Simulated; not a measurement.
# H4Cd5Cu, r2SCAN: a self-consistent calculation at fixed positions

Program: an electronic-structure code (development build), plane waves with its own PAW datasets. The cell is a crystal's, with a point defect. It was generated, and needn't be a real material.

## Input

Lengths are in Å, energies in eV and positions fractional. Keys for the starting density, mixing and convergence are left out.

```yaml
crystal:
  lattice:
    - [1.100986, 4.829796, 4.51824]
    - [1.051983, -4.763554, 4.459381]
    - [5.103696, -0.001896, -4.526791]
  atoms:
    - { symbol: H, position: [0.445882, 0.055931, 0.12622] }
    - { symbol: H, position: [0.975656, 0.583192, 0.36974] }
    - { symbol: H, position: [0.56481, 0.960635, 0.858807] }
    - { symbol: H, position: [0.032103, 0.451524, 0.637145] }
    - { symbol: Cd, position: [0.522757, 0.492018, 0.506257] }
    - { symbol: Cu, position: [0.486761, 0.494754, 0.000902] }
    - { symbol: Cd, position: [0.72907, 0.975681, 0.510242] }
    - { symbol: Cd, position: [0.072529, 0.268652, 0.991581] }
    - { symbol: Cd, position: [0.264125, 0.051316, 0.512996] }
    - { symbol: Cd, position: [0.964571, 0.730962, 0.013174] }
kpoints:
  mp_grid: { grid: [3, 3, 3], shift: [0.5, 0.5, 0.0] }
magnetization:
  spin_polarized: false
scf:
  occupations: { method: fermi_dirac }
  lower_state_search: "off"
hamiltonian:
  pseudopotentials: { kind: paw }
  xc: r2scan
total_charge: 2
basis:
  ecutwfc: 500
```

## Result

- Free energy: -48032.1660 eV per cell, -4803.2166 eV per atom (its zero depends on the PAW datasets)
- Energy extrapolated to zero smearing: -48032.1062 eV per cell
- Valence electrons: 121
- k-points at the start of the run: 14
- Spin: not polarised

Electrons near each atom are the smooth valence density's integral over a sphere (radii in Å: H 0.66, Cd 1.40, Cu 1.40). The spheres may overlap, only waves up to 11 Å⁻¹ are summed, and the values aren't ionic charges.

| Atom | Electrons |
|---|---|
| H 1 | 0.42 |
| H 2 | 0.42 |
| H 3 | 0.42 |
| H 4 | 0.43 |
| Cd 5 | 18.37 |
| Cu 6 | 17.76 |
| Cd 7 | 18.39 |
| Cd 8 | 18.40 |
| Cd 9 | 18.39 |
| Cd 10 | 18.37 |

Long-wave Fourier components of the smooth valence density, as its integral over the cell times exp(-iG·r), in electrons:

| h k l | d, Å | Re | Im |
|---|---|---|---|
| 1 0 0 | 6.258 | -5.60 | -2.94 |
| 0 1 0 | 6.160 | -5.00 | -4.34 |
| 0 0 1 | 6.019 | -0.20 | 2.75 |
| 1 0 -1 | 5.409 | 33.0 | -6.18 |
| 0 1 -1 | 5.383 | -37.9 | 0.95 |
| 1 -1 0 | 4.796 | 41.8 | -2.91 |
| 1 1 -1 | 4.495 | -5.51 | 4.71 |
| 1 1 0 | 4.072 | 4.12 | 3.10 |
| 1 -1 1 | 3.764 | 0.62 | 3.42 |
| 1 -1 -1 | 3.738 | 6.69 | 1.77 |
| 1 0 1 | 3.724 | 29.6 | -7.98 |
| 0 1 1 | 3.691 | -29.1 | 4.16 |
| 2 0 -1 | 3.300 | 47.8 | 4.79 |
| 1 1 -2 | 3.264 | 4.59 | 2.26 |

This state isn't known to be the ground state.
